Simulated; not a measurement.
# ErPd2Al3, PBE: a self-consistent calculation at fixed positions

Program: an electronic-structure code (development build), plane waves with its own PAW datasets. The cell is a known structure type with other elements put in, then strained and with its atoms displaced. It was generated, and needn't be a real material.

## Input

Lengths are in Å, energies in eV and positions fractional. Keys for the starting density, mixing and convergence are left out.

```yaml
crystal:
  lattice:
    - [5.192059, -0.116951, -0.001287]
    - [-2.697313, 4.61108, -0.119605]
    - [-0.001001, -0.107995, 4.038201]
  atoms:
    - { symbol: Er, position: [0.99434, 0.999516, 0.026962], spin: 3.0 }
    - { symbol: Pd, position: [0.334017, 0.660875, 0.995995], spin: 1.0 }
    - { symbol: Pd, position: [0.669897, 0.336972, 0.995695], spin: 1.0 }
    - { symbol: Al, position: [0.501423, 0.999649, 0.484302] }
    - { symbol: Al, position: [0.489374, 0.487998, 0.508688] }
    - { symbol: Al, position: [0.984361, 0.490725, 0.502788] }
kpoints:
  mp_grid: { grid: [4, 4, 5], shift: [0.0, 0.5, 0.5] }
magnetization:
  spin_polarized: true
scf:
  occupations: { method: fermi_dirac }
hamiltonian:
  pseudopotentials: { kind: paw }
  xc: pbe
basis:
  ecutwfc: 420
```

## Result

- Free energy: -27649.5881 eV per cell, -4608.2647 eV per atom (its zero depends on the PAW datasets)
- Energy extrapolated to zero smearing: -27649.5020 eV per cell
- Valence electrons: 67
- k-points at the start of the run: 40
- Spin: collinear
- Total spin moment of the cell: about 2.6 μB

Electrons near each atom are the smooth valence density's integral over a sphere (radii in Å: Er 1.40, Pd 1.40, Al 1.40). The spheres may overlap, only waves up to 11 Å⁻¹ are summed, and the values aren't ionic charges. The spin moments are the program's own, from other spheres that don't overlap.

| Atom | Electrons | Spin moment, μB |
|---|---|---|
| Er 1 | 19.97 | 2.64 |
| Pd 2 | 17.68 | 0.00 |
| Pd 3 | 17.71 | 0.00 |
| Al 4 | 2.58 | 0.00 |
| Al 5 | 2.58 | 0.00 |
| Al 6 | 2.67 | 0.00 |

Long-wave Fourier components of the smooth valence density, as its integral over the cell times exp(-iG·r), in electrons:

| h k l | d, Å | Re | Im |
|---|---|---|---|
| 1 -1 0 | 4.595 | 2.10 | 0.80 |
| 0 1 0 | 4.544 | 0.83 | -0.26 |
| 1 0 0 | 4.421 | 1.80 | 0.88 |
| 0 0 1 | 4.034 | 41.1 | -2.17 |
| 0 1 -1 | 3.100 | 2.58 | 3.00 |
| 1 -1 1 | 3.070 | 3.74 | -1.97 |
| 1 0 -1 | 3.022 | 3.22 | 3.34 |
| 1 -1 -1 | 2.995 | 3.48 | 3.36 |
| 0 1 1 | 2.940 | 2.54 | -2.77 |
| 1 0 1 | 2.940 | 3.29 | -2.06 |
| 1 -2 0 | 2.669 | 33.9 | -0.13 |
| 2 -1 0 | 2.594 | 33.1 | 0.18 |
| 1 1 0 | 2.567 | 32.8 | 0.37 |
| 2 -2 0 | 2.298 | 2.17 | 1.13 |

This state isn't known to be the ground state. An open f shell has many self-consistent states, and a run often ends in a higher one.
